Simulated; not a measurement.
# O8Se2Fe2, r2SCAN: a self-consistent calculation at fixed positions

Program: an electronic-structure code (development build), plane waves with its own PAW datasets. The cell is a known structure type with other elements put in, at an estimated volume. It was generated, and needn't be a real material.

## Input

Lengths are in Å, energies in eV and positions fractional. Keys for the starting density, mixing and convergence are left out.

```yaml
crystal:
  lattice:
    - [2.73818536, 4.10018699, 0.0]
    - [2.73818536, -4.10018699, 0.0]
    - [0.0, 0.0, -6.43367138]
  atoms:
    - { symbol: O, position: [0.718, 0.772, 0.75] }
    - { symbol: O, position: [0.282, 0.228, 0.25] }
    - { symbol: O, position: [0.772, 0.718, 0.25] }
    - { symbol: O, position: [0.228, 0.282, 0.75] }
    - { symbol: O, position: [0.243, 0.757, 0.978] }
    - { symbol: O, position: [0.757, 0.243, 0.478] }
    - { symbol: O, position: [0.757, 0.243, 0.022] }
    - { symbol: O, position: [0.243, 0.757, 0.522] }
    - { symbol: Se, position: [0.354, 0.646, 0.75] }
    - { symbol: Se, position: [0.646, 0.354, 0.25] }
    - { symbol: Fe, position: [0.0, 0.0, 0.0] }
    - { symbol: Fe, position: [0.0, 0.0, 0.5] }
kpoints:
  mp_grid: { grid: [4, 4, 3], shift: [0.0, 0.0, 0.0] }
magnetization:
  spin_polarized: false
scf:
  occupations: { method: fermi_dirac }
  lower_state_search: "off"
hamiltonian:
  pseudopotentials: { kind: paw }
  xc: r2scan
basis:
  ecutwfc: 500
```

## Result

- Free energy: -24463.3067 eV per cell, -2038.6089 eV per atom (its zero depends on the PAW datasets)
- Energy extrapolated to zero smearing: -24463.3014 eV per cell
- Valence electrons: 112
- k-points at the start of the run: 14
- Spin: not polarised

Electrons near each atom are the smooth valence density's integral over a sphere (radii in Å: O 0.95, Se 1.40, Fe 1.40). The spheres may overlap, only waves up to 11 Å⁻¹ are summed, and the values aren't ionic charges.

| Atom | Electrons |
|---|---|
| O 1 | 5.81 |
| O 2 | 5.81 |
| O 3 | 5.81 |
| O 4 | 5.81 |
| O 5 | 5.71 |
| O 6 | 5.71 |
| O 7 | 5.71 |
| O 8 | 5.71 |
| Se 9 | 17.53 |
| Se 10 | 17.53 |
| Fe 11 | 15.60 |
| Fe 12 | 15.60 |

Long-wave Fourier components of the smooth valence density, as its integral over the cell times exp(-iG·r), in electrons:

| h k l | d, Å | Re | Im |
|---|---|---|---|
| 0 1 0 | 4.554 | 11.6 | 0.00 |
| 1 0 0 | 4.554 | 11.6 | 0.00 |
| 1 -1 0 | 4.100 | 18.1 | 0.00 |
| 0 1 1 | 3.717 | -21.5 | 0.00 |
| 0 1 -1 | 3.717 | 21.5 | 0.00 |
| 1 0 1 | 3.717 | 21.5 | 0.00 |
| 1 0 -1 | 3.717 | -21.5 | 0.00 |
| 1 -1 1 | 3.458 | -27.9 | 0.00 |
| 1 -1 -1 | 3.458 | 27.9 | 0.00 |
| 0 0 2 | 3.217 | 1.08 | 0.00 |
| 1 1 0 | 2.738 | 41.1 | 0.00 |
| 0 1 2 | 2.627 | 34.0 | 0.00 |
| 0 1 -2 | 2.627 | 34.0 | 0.00 |
| 1 0 2 | 2.627 | 34.0 | 0.00 |

This state isn't known to be the ground state.
